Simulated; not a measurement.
# KRh2P2, LDA: a self-consistent calculation at fixed positions

Program: an electronic-structure code (development build), plane waves with its own PAW datasets. The cell is strained, with displaced atoms. It was generated, and needn't be a real material.

## Input

Lengths are in Å, energies in eV and positions fractional. Keys for the starting density, mixing and convergence are left out.

```yaml
crystal:
  lattice:
    - [0.010205, 3.833447, -0.001262]
    - [3.807214, 0.010205, 0.055121]
    - [1.816562, 1.923936, -6.421873]
  atoms:
    - { symbol: K, position: [0.981091, 0.962152, 0.005227] }
    - { symbol: Rh, position: [0.771276, 0.231848, 0.501485] }
    - { symbol: Rh, position: [0.270832, 0.756111, 0.491547] }
    - { symbol: P, position: [0.323132, 0.340819, 0.27856] }
    - { symbol: P, position: [0.676727, 0.62658, 0.712951] }
kpoints:
  mp_grid: { grid: [5, 5, 3], shift: [0.0, 0.5, 0.0] }
magnetization:
  spin_polarized: false
scf:
  occupations: { method: methfessel_paxton, width: 0.2552 }
  lower_state_search: "off"
hamiltonian:
  pseudopotentials: { kind: paw }
  xc: lda
basis:
  ecutwfc: 420
```

## Result

- Free energy: -15508.9156 eV per cell, -3101.7831 eV per atom (its zero depends on the PAW datasets)
- Energy extrapolated to zero smearing: -15508.9164 eV per cell
- Valence electrons: 53
- k-points at the start of the run: 38
- Spin: not polarised

Electrons near each atom are the smooth valence density's integral over a sphere (radii in Å: K 1.40, Rh 1.40, P 1.39). The spheres may overlap, only waves up to 11 Å⁻¹ are summed, and the values aren't ionic charges.

| Atom | Electrons |
|---|---|
| K 1 | 7.89 |
| Rh 2 | 16.67 |
| Rh 3 | 16.61 |
| P 4 | 4.90 |
| P 5 | 4.84 |

Long-wave Fourier components of the smooth valence density, as its integral over the cell times exp(-iG·r), in electrons:

| h k l | d, Å | Re | Im |
|---|---|---|---|
| 0 0 1 | 6.447 | -24.5 | -0.96 |
| 0 1 0 | 3.679 | 4.50 | 1.15 |
| 1 0 1 | 3.675 | 1.09 | 0.51 |
| 1 0 0 | 3.674 | 3.68 | 0.70 |
| 0 1 1 | 3.622 | 1.50 | 0.73 |
| 0 0 2 | 3.223 | 24.1 | 0.44 |
| 0 1 -1 | 2.891 | 5.26 | 1.48 |
| 1 0 2 | 2.862 | 8.46 | 0.26 |
| 1 0 -1 | 2.860 | 8.29 | 0.55 |
| 0 1 2 | 2.809 | 7.47 | 1.23 |
| 1 1 1 | 2.708 | -12.4 | 3.24 |
| 1 -1 0 | 2.694 | -11.9 | 2.47 |
| 1 1 0 | 2.515 | 20.9 | -0.36 |
| 1 -1 1 | 2.504 | 21.8 | -3.26 |

This state isn't known to be the ground state.
